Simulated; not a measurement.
# Au2F11Ca, a composed functional: a self-consistent calculation at fixed positions

Program: an electronic-structure code (development build), plane waves with its own PAW datasets. The cell is a crystal's, with a point defect. It was generated, and needn't be a real material.

## Input

Lengths are in Å, energies in eV and positions fractional. Keys for the starting density, mixing and convergence are left out.

```yaml
crystal:
  lattice:
    - [4.925788, -0.048983, -0.045729]
    - [-0.048983, 5.029969, -0.027022]
    - [-0.076788, -0.045376, 8.400768]
  atoms:
    - { symbol: Au, position: [0.989782, 0.484318, 0.270125] }
    - { symbol: Au, position: [0.511741, 0.002443, 0.705097] }
    - { symbol: F, position: [0.253703, 0.746351, 0.278621] }
    - { symbol: F, position: [0.76081, 0.724698, 0.718491] }
    - { symbol: F, position: [0.712768, 0.232294, 0.276334] }
    - { symbol: F, position: [0.227606, 0.260124, 0.711065] }
    - { symbol: F, position: [0.020609, 0.509766, 0.050501] }
    - { symbol: F, position: [0.503287, 0.988295, 0.945715] }
    - { symbol: F, position: [0.004067, 0.496993, 0.499933] }
    - { symbol: F, position: [0.494744, 0.999859, 0.499403] }
    - { symbol: Ca, position: [0.97774, 0.977466, 0.006232] }
    - { symbol: F, position: [0.256535, 0.221476, 0.288893] }
    - { symbol: F, position: [0.256892, 0.743447, 0.719852] }
    - { symbol: F, position: [0.758841, 0.266004, 0.723937] }
kpoints:
  mp_grid: { grid: [4, 4, 2], shift: [0.0, 0.0, 0.5] }
magnetization:
  spin_polarized: false
scf:
  occupations: { method: cold, width: 0.2634 }
  lower_state_search: "off"
hamiltonian:
  pseudopotentials: { kind: paw }
  xc: { exchange: r2scan, correlation: pbesol }
total_charge: 2
basis:
  ecutwfc: 500
```

## Result

- Free energy: -37095.1383 eV per cell, -2649.6527 eV per atom (its zero depends on the PAW datasets)
- Energy extrapolated to zero smearing: -37095.1566 eV per cell
- Valence electrons: 123
- k-points at the start of the run: 16
- Spin: not polarised

Electrons near each atom are the smooth valence density's integral over a sphere (radii in Å: Au 1.40, F 0.96, Ca 1.40). The spheres may overlap, only waves up to 11 Å⁻¹ are summed, and the values aren't ionic charges.

| Atom | Electrons |
|---|---|
| Au 1 | 18.65 |
| Au 2 | 19.35 |
| F 3 | 6.73 |
| F 4 | 6.66 |
| F 5 | 6.71 |
| F 6 | 6.62 |
| F 7 | 6.77 |
| F 8 | 6.70 |
| F 9 | 6.58 |
| F 10 | 6.77 |
| Ca 11 | 8.12 |
| F 12 | 6.57 |
| F 13 | 6.72 |
| F 14 | 6.73 |

Long-wave Fourier components of the smooth valence density, as its integral over the cell times exp(-iG·r), in electrons:

| h k l | d, Å | Re | Im |
|---|---|---|---|
| 0 0 1 | 8.399 | -8.38 | 5.95 |
| 0 1 0 | 5.029 | 6.69 | -6.25 |
| 1 0 0 | 4.924 | 6.73 | -4.54 |
| 0 1 -1 | 4.336 | 11.9 | -24.1 |
| 0 1 1 | 4.294 | -2.37 | 31.2 |
| 1 0 -1 | 4.283 | 15.5 | 31.1 |
| 1 0 1 | 4.214 | 2.15 | -26.3 |
| 0 0 2 | 4.200 | -36.0 | -6.65 |
| 1 -1 0 | 3.554 | -48.8 | 0.67 |
| 1 1 0 | 3.484 | -36.4 | 0.77 |
| 1 -1 -1 | 3.280 | 13.3 | -5.00 |
| 1 -1 1 | 3.266 | 9.36 | 6.61 |
| 1 1 -1 | 3.242 | 10.4 | 8.26 |
| 0 1 -2 | 3.241 | 5.24 | 8.99 |

This state isn't known to be the ground state.
